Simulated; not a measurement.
# Pb2Tl4Hf2Se8S, PBE: a self-consistent calculation at fixed positions

Program: an electronic-structure code (development build), plane waves with its own PAW datasets. The cell is a crystal's, with a point defect. It was generated, and needn't be a real material.

## Input

Lengths are in Å, energies in eV and positions fractional. Keys for the starting density, mixing and convergence are left out.

```yaml
crystal:
  lattice:
    - [-0.05694, 8.573938, -0.111832]
    - [8.206201, -4.340562, -0.004901]
    - [2.392811, 0.071619, -6.641365]
  atoms:
    - { symbol: Pb, position: [0.60139, 0.990495, 0.738846] }
    - { symbol: Pb, position: [0.372019, 0.995163, 0.253839] }
    - { symbol: Tl, position: [0.626285, 0.48698, 0.766266] }
    - { symbol: Tl, position: [0.110729, 0.501234, 0.738394] }
    - { symbol: Tl, position: [0.390801, 0.513474, 0.237369] }
    - { symbol: Tl, position: [0.884302, 0.51426, 0.268672] }
    - { symbol: Hf, position: [0.13029, 0.001338, 0.753423] }
    - { symbol: Hf, position: [0.871541, 0.006975, 0.226069] }
    - { symbol: Se, position: [0.198251, 0.191256, 0.002783] }
    - { symbol: Se, position: [0.012349, 0.807836, 0.504016] }
    - { symbol: Se, position: [0.796363, 0.804439, 0.00327] }
    - { symbol: Se, position: [0.998801, 0.199296, 0.495106] }
    - { symbol: Se, position: [0.45927, 0.214517, 0.547412] }
    - { symbol: Se, position: [0.235865, 0.779041, 0.962188] }
    - { symbol: Se, position: [0.542651, 0.772704, 0.466622] }
    - { symbol: Se, position: [0.770544, 0.217167, 0.046195] }
    - { symbol: S, position: [0.626106, 0.583718, 0.379159] }
kpoints:
  mp_grid: { grid: [3, 3, 3], shift: [0.0, 0.5, 0.0] }
magnetization:
  spin_polarized: false
scf:
  occupations: { method: fermi_dirac }
  lower_state_search: "off"
hamiltonian:
  pseudopotentials: { kind: paw }
  xc: pbe
basis:
  ecutwfc: 420
```

## Result

- Free energy: -145694.9085 eV per cell, -8570.2887 eV per atom (its zero depends on the PAW datasets)
- Energy extrapolated to zero smearing: -145694.8225 eV per cell
- Valence electrons: 266
- k-points at the start of the run: 14
- Spin: not polarised

Electrons near each atom are the smooth valence density's integral over a sphere (radii in Å: Pb 1.40, Tl 1.40, Hf 1.40, Se 1.40, S 1.32). The spheres may overlap, only waves up to 11 Å⁻¹ are summed, and the values aren't ionic charges.

| Atom | Electrons |
|---|---|
| Pb 1 | 11.87 |
| Pb 2 | 11.87 |
| Tl 3 | 11.24 |
| Tl 4 | 11.15 |
| Tl 5 | 11.50 |
| Tl 6 | 11.18 |
| Hf 7 | 23.80 |
| Hf 8 | 23.86 |
| Se 9 | 15.08 |
| Se 10 | 15.03 |
| Se 11 | 15.11 |
| Se 12 | 14.97 |
| Se 13 | 15.05 |
| Se 14 | 15.01 |
| Se 15 | 15.06 |
| Se 16 | 15.05 |
| S 17 | 5.66 |

Long-wave Fourier components of the smooth valence density, as its integral over the cell times exp(-iG·r), in electrons:

| h k l | d, Å | Re | Im |
|---|---|---|---|
| 0 1 0 | 7.672 | 53.8 | 3.79 |
| 1 -1 0 | 7.552 | 30.5 | -2.51 |
| 1 0 0 | 7.415 | 24.6 | 2.35 |
| 0 0 1 | 6.622 | -0.84 | -3.36 |
| 0 1 1 | 6.182 | 8.92 | 1.23 |
| 1 0 1 | 5.484 | 41.3 | 0.29 |
| 1 -1 -1 | 5.388 | -33.6 | 8.42 |
| 1 -1 1 | 4.651 | 22.2 | -0.69 |
| 1 0 -1 | 4.530 | -15.7 | -0.15 |
| 1 -2 0 | 4.434 | 13.1 | 0.38 |
| 1 1 0 | 4.351 | 19.4 | -8.81 |
| 0 1 -1 | 4.326 | 4.16 | -4.34 |
| 1 -2 -1 | 4.297 | -12.7 | -2.87 |
| 1 1 1 | 4.293 | 18.9 | 0.49 |

This state isn't known to be the ground state.
